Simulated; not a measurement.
# Ge4Ga4O2, CAM-B3LYP: a self-consistent calculation at fixed positions

Program: an electronic-structure code (development build), plane waves with its own PAW datasets. The cell is a known structure type with other elements put in, then strained and with its atoms displaced. It was generated, and needn't be a real material.

## Input

Lengths are in Å, energies in eV and positions fractional. Keys for the starting density, mixing and convergence are left out.

```yaml
crystal:
  lattice:
    - [5.065094, 3.156582, -0.129001]
    - [5.17871, -3.340614, 0.192658]
    - [-0.034879, 0.285477, -5.382477]
  atoms:
    - { symbol: Ge, position: [0.319154, 0.031169, 0.665034] }
    - { symbol: Ge, position: [0.680504, 0.971017, 0.167845] }
    - { symbol: Ge, position: [0.969397, 0.672232, 0.657467] }
    - { symbol: Ge, position: [0.02301, 0.320508, 0.15586] }
    - { symbol: Ga, position: [0.344744, 0.068791, 0.327756] }
    - { symbol: Ga, position: [0.653881, 0.937762, 0.807421] }
    - { symbol: Ga, position: [0.9301, 0.657647, 0.314554] }
    - { symbol: Ga, position: [0.071419, 0.33676, 0.822421] }
    - { symbol: O, position: [0.256375, 0.732924, 0.764466] }
    - { symbol: O, position: [0.7469, 0.252813, 0.269363] }
kpoints:
  mp_grid: { grid: [2, 2, 2], shift: [0, 0, 0] }
magnetization:
  spin_polarized: false
scf:
  occupations: { method: fermi_dirac }
hamiltonian:
  pseudopotentials: { kind: paw }
  xc: cam_b3lyp
basis:
  ecutwfc: 420
```

## Result

The hybrid ran on the mesh above. Its free energy and density were then corrected to a 4×3×4 mesh, by adding the change that a BLYP run showed between the two meshes.

- Free energy: -33512.0726 eV per cell, -3351.2073 eV per atom (its zero depends on the PAW datasets)
- Valence electrons: 120
- k-points at the start of the run: 8
- Spin: not polarised

Electrons near each atom are the smooth valence density's integral over a sphere (radii in Å: Ge 1.40, Ga 1.40, O 0.95). The spheres may overlap, only waves up to 11 Å⁻¹ are summed, and the values aren't ionic charges.

| Atom | Electrons |
|---|---|
| Ge 1 | 14.60 |
| Ge 2 | 14.34 |
| Ge 3 | 14.41 |
| Ge 4 | 14.54 |
| Ga 5 | 13.57 |
| Ga 6 | 13.50 |
| Ga 7 | 13.49 |
| Ga 8 | 13.72 |
| O 9 | 5.54 |
| O 10 | 5.61 |

Long-wave Fourier components of the smooth valence density, as its integral over the cell times exp(-iG·r), in electrons:

| h k l | d, Å | Re | Im |
|---|---|---|---|
| 0 1 0 | 5.556 | 21.1 | -1.07 |
| 1 0 0 | 5.385 | 21.0 | 0.39 |
| 0 0 1 | 5.362 | -1.09 | 0.35 |
| 1 1 0 | 5.119 | -55.3 | -0.15 |
| 0 1 -1 | 4.051 | 13.8 | -11.8 |
| 1 0 1 | 3.960 | 18.4 | 9.55 |
| 1 1 -1 | 3.721 | 0.66 | -0.17 |
| 0 1 1 | 3.690 | -15.5 | -11.3 |
| 1 1 1 | 3.684 | 1.54 | -1.66 |
| 1 0 -1 | 3.657 | -15.3 | 10.6 |
| 1 -1 0 | 3.234 | -25.7 | 0.34 |
| 1 2 0 | 3.062 | -42.8 | 0.19 |
| 2 1 0 | 2.976 | -41.1 | -1.15 |
| 1 -1 1 | 2.903 | -1.62 | 34.1 |

This state isn't known to be the ground state.
